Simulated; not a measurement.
# CdGe2K4, PBE: a self-consistent calculation at fixed positions

Program: an electronic-structure code (development build), plane waves with its own PAW datasets. The cell is a known structure type with other elements put in, at an estimated volume. It was generated, and needn't be a real material.

## Input

Lengths are in Å, energies in eV and positions fractional. Keys for the starting density, mixing and convergence are left out.

```yaml
crystal:
  lattice:
    - [5.71974, 0.0, 0.0]
    - [-2.85987, 4.953442, 0.0]
    - [0.0, -3.302291, 8.78595]
  atoms:
    - { symbol: Cd, position: [0.0, 0.0, 0.0] }
    - { symbol: Ge, position: [0.0845, 0.169, 0.2535] }
    - { symbol: Ge, position: [0.9155, 0.831, 0.7465] }
    - { symbol: K, position: [0.3894, 0.7788, 0.1682] }
    - { symbol: K, position: [0.6106, 0.2212, 0.8318] }
    - { symbol: K, position: [0.2086, 0.4172, 0.6258] }
    - { symbol: K, position: [0.7914, 0.5828, 0.3742] }
kpoints:
  mp_grid: { grid: [4, 4, 2], shift: [0.0, 0.5, 0.5] }
magnetization:
  spin_polarized: false
scf:
  occupations: { method: gaussian, width: 0.1425 }
  lower_state_search: "off"
hamiltonian:
  pseudopotentials: { kind: paw }
  xc: pbe
basis:
  ecutwfc: 420
```

## Result

- Free energy: -22994.2885 eV per cell, -3284.8984 eV per atom (its zero depends on the PAW datasets)
- Energy extrapolated to zero smearing: -22994.2640 eV per cell
- Valence electrons: 84
- k-points at the start of the run: 10
- Spin: not polarised

Electrons near each atom are the smooth valence density's integral over a sphere (radii in Å: Cd 1.40, Ge 1.40, K 1.40). The spheres may overlap, only waves up to 11 Å⁻¹ are summed, and the values aren't ionic charges.

| Atom | Electrons |
|---|---|
| Cd 1 | 19.20 |
| Ge 2 | 13.04 |
| Ge 3 | 13.04 |
| K 4 | 7.85 |
| K 5 | 7.85 |
| K 6 | 7.84 |
| K 7 | 7.84 |

Long-wave Fourier components of the smooth valence density, as its integral over the cell times exp(-iG·r), in electrons:

| h k l | d, Å | Re | Im |
|---|---|---|---|
| 0 0 1 | 8.786 | 14.9 | 0.00 |
| 1 0 0 | 4.868 | 30.8 | 0.00 |
| 1 -1 0 | 4.868 | 30.8 | 0.00 |
| 0 1 -1 | 4.868 | 30.8 | 0.00 |
| 0 1 0 | 4.637 | 19.0 | 0.00 |
| 1 0 -1 | 4.637 | 19.0 | 0.00 |
| 1 -1 1 | 4.637 | 19.0 | 0.00 |
| 0 0 2 | 4.393 | -13.8 | 0.00 |
| 0 1 -2 | 3.959 | -1.45 | 0.00 |
| 1 0 1 | 3.959 | -1.44 | 0.00 |
| 1 -1 -1 | 3.959 | -1.44 | 0.00 |
| 0 1 1 | 3.610 | 18.3 | 0.00 |
| 1 0 -2 | 3.610 | 18.3 | 0.00 |
| 1 -1 2 | 3.610 | 18.3 | 0.00 |

This state isn't known to be the ground state.
